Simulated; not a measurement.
# Eu2Se2K2O6, r2SCAN: a self-consistent calculation at fixed positions

Program: an electronic-structure code (development build), plane waves with its own PAW datasets. The cell is a known structure type with other elements put in, then strained and with its atoms displaced. It was generated, and needn't be a real material.

## Input

Lengths are in Å, energies in eV and positions fractional. Keys for the starting density, mixing and convergence are left out.

```yaml
crystal:
  lattice:
    - [-0.006138, 3.943097, -0.017198]
    - [6.597204, -1.981772, 0.052026]
    - [1.81408, 0.02824, -7.215885]
  atoms:
    - { symbol: Eu, position: [0.624273, 0.306494, 0.92843] }
    - { symbol: Eu, position: [0.290911, 0.680644, 0.09436] }
    - { symbol: Se, position: [0.014117, 0.024204, 0.209636] }
    - { symbol: Se, position: [0.032037, 0.995713, 0.753511] }
    - { symbol: K, position: [0.36861, 0.702097, 0.575117] }
    - { symbol: K, position: [0.598859, 0.271422, 0.436403] }
    - { symbol: O, position: [0.840859, 0.673283, 0.866833] }
    - { symbol: O, position: [0.176419, 0.346562, 0.106824] }
    - { symbol: O, position: [0.477735, 0.959141, 0.780241] }
    - { symbol: O, position: [0.490185, 0.02798, 0.196267] }
    - { symbol: O, position: [0.205692, 0.307408, 0.731178] }
    - { symbol: O, position: [0.863421, 0.690655, 0.277176] }
kpoints:
  mp_grid: { grid: [5, 3, 3], shift: [0.0, 0.0, 0.0] }
magnetization:
  spin_polarized: false
scf:
  occupations: { method: fermi_dirac }
hamiltonian:
  pseudopotentials: { kind: paw }
  xc: r2scan
basis:
  ecutwfc: 500
```

## Result

- Free energy: -35005.1326 eV per cell, -2917.0944 eV per atom (its zero depends on the PAW datasets)
- Energy extrapolated to zero smearing: -35005.0667 eV per cell
- Valence electrons: 120
- k-points at the start of the run: 23
- Spin: not polarised

Electrons near each atom are the smooth valence density's integral over a sphere (radii in Å: Eu 1.40, Se 1.40, K 1.40, O 0.95). The spheres may overlap, only waves up to 11 Å⁻¹ are summed, and the values aren't ionic charges.

| Atom | Electrons |
|---|---|
| Eu 1 | 14.80 |
| Eu 2 | 14.79 |
| Se 3 | 15.37 |
| Se 4 | 15.43 |
| K 5 | 7.90 |
| K 6 | 7.89 |
| O 7 | 5.66 |
| O 8 | 5.73 |
| O 9 | 5.73 |
| O 10 | 5.77 |
| O 11 | 5.68 |
| O 12 | 5.66 |

Long-wave Fourier components of the smooth valence density, as its integral over the cell times exp(-iG·r), in electrons:

| h k l | d, Å | Re | Im |
|---|---|---|---|
| 0 0 1 | 7.228 | 25.4 | 0.19 |
| 0 1 0 | 6.406 | 15.3 | -1.65 |
| 0 1 1 | 5.484 | 2.29 | -0.57 |
| 0 1 -1 | 4.312 | -8.21 | -3.04 |
| 1 -1 0 | 3.774 | 6.43 | -7.19 |
| 1 0 0 | 3.763 | 3.96 | -9.71 |
| 0 0 2 | 3.614 | -20.9 | -7.97 |
| 0 1 2 | 3.526 | -19.6 | -7.80 |
| 1 0 1 | 3.450 | 0.37 | -5.35 |
| 1 -1 -1 | 3.433 | -6.77 | -6.33 |
| 1 -1 1 | 3.264 | 1.55 | 2.09 |
| 1 0 -1 | 3.236 | 3.34 | 0.57 |
| 0 2 1 | 3.226 | -14.3 | 1.01 |
| 0 2 0 | 3.203 | -4.62 | -4.48 |

This state isn't known to be the ground state.
